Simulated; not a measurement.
# AgCrSe2, r2SCANh: a self-consistent calculation at fixed positions

Program: an electronic-structure code (development build), plane waves with its own PAW datasets. The cell matches entry 1534300 of the Crystallography Open Database, at 1.000 times its volume per atom.

## Input

Lengths are in Å, energies in eV and positions fractional. Keys for the starting density, mixing and convergence are left out.

```yaml
crystal:
  lattice:
    - [1.841112, 3.188895, 0.0]
    - [-1.841112, 3.188895, 0.0]
    - [0.0, -2.12593, 7.077102]
  atoms:
    - { symbol: Ag, position: [0.148, 0.148, 0.444] }
    - { symbol: Cr, position: [0.0, 0.0, 0.0], spin: 3.0 }
    - { symbol: Se, position: [0.264, 0.264, 0.792] }
    - { symbol: Se, position: [0.725, 0.725, 0.175] }
kpoints:
  mp_grid: { grid: [6, 6, 3], shift: [0, 0, 0] }
magnetization:
  spin_polarized: true
scf:
  occupations: { method: fermi_dirac }
hamiltonian:
  pseudopotentials: { kind: paw }
  xc: r2scanh
basis:
  ecutwfc: 500
```

## Result

- Free energy: -21943.7085 eV per cell, -5485.9271 eV per atom (its zero depends on the PAW datasets)
- Energy extrapolated to zero smearing: -21943.7083 eV per cell
- Valence electrons: 65
- k-points at the start of the run: 34
- Spin: collinear
- Total spin moment of the cell: about 3.0 μB

Electrons near each atom are the smooth valence density's integral over a sphere (radii in Å: Ag 1.40, Cr 1.40, Se 1.40). The spheres may overlap, only waves up to 11 Å⁻¹ are summed, and the values aren't ionic charges. The spin moments are the program's own, from other spheres that don't overlap.

| Atom | Electrons | Spin moment, μB |
|---|---|---|
| Ag 1 | 17.98 | -0.01 |
| Cr 2 | 13.29 | 2.92 |
| Se 3 | 15.17 | -0.11 |
| Se 4 | 15.28 | -0.07 |

Long-wave Fourier components of the smooth valence density, as its integral over the cell times exp(-iG·r), in electrons:

| h k l | d, Å | Re | Im |
|---|---|---|---|
| 0 0 1 | 7.077 | 6.96 | -4.86 |
| 0 0 2 | 3.539 | 3.51 | 5.41 |
| 0 1 0 | 3.154 | 14.7 | -10.6 |
| 1 0 0 | 3.154 | 14.7 | -10.6 |
| 1 1 -1 | 3.154 | 14.7 | 10.6 |
| 0 1 -1 | 3.054 | -15.6 | 13.8 |
| 1 0 -1 | 3.054 | -15.6 | 13.8 |
| 1 1 0 | 3.054 | -15.6 | -13.8 |
| 0 1 1 | 2.733 | 16.7 | 8.93 |
| 1 0 1 | 2.733 | 16.7 | 8.93 |
| 1 1 -2 | 2.733 | 16.7 | -8.93 |
| 0 1 -2 | 2.550 | -3.40 | -9.17 |
| 1 0 -2 | 2.550 | -3.40 | -9.17 |
| 1 1 1 | 2.550 | -3.40 | 9.17 |

This state isn't known to be the ground state.
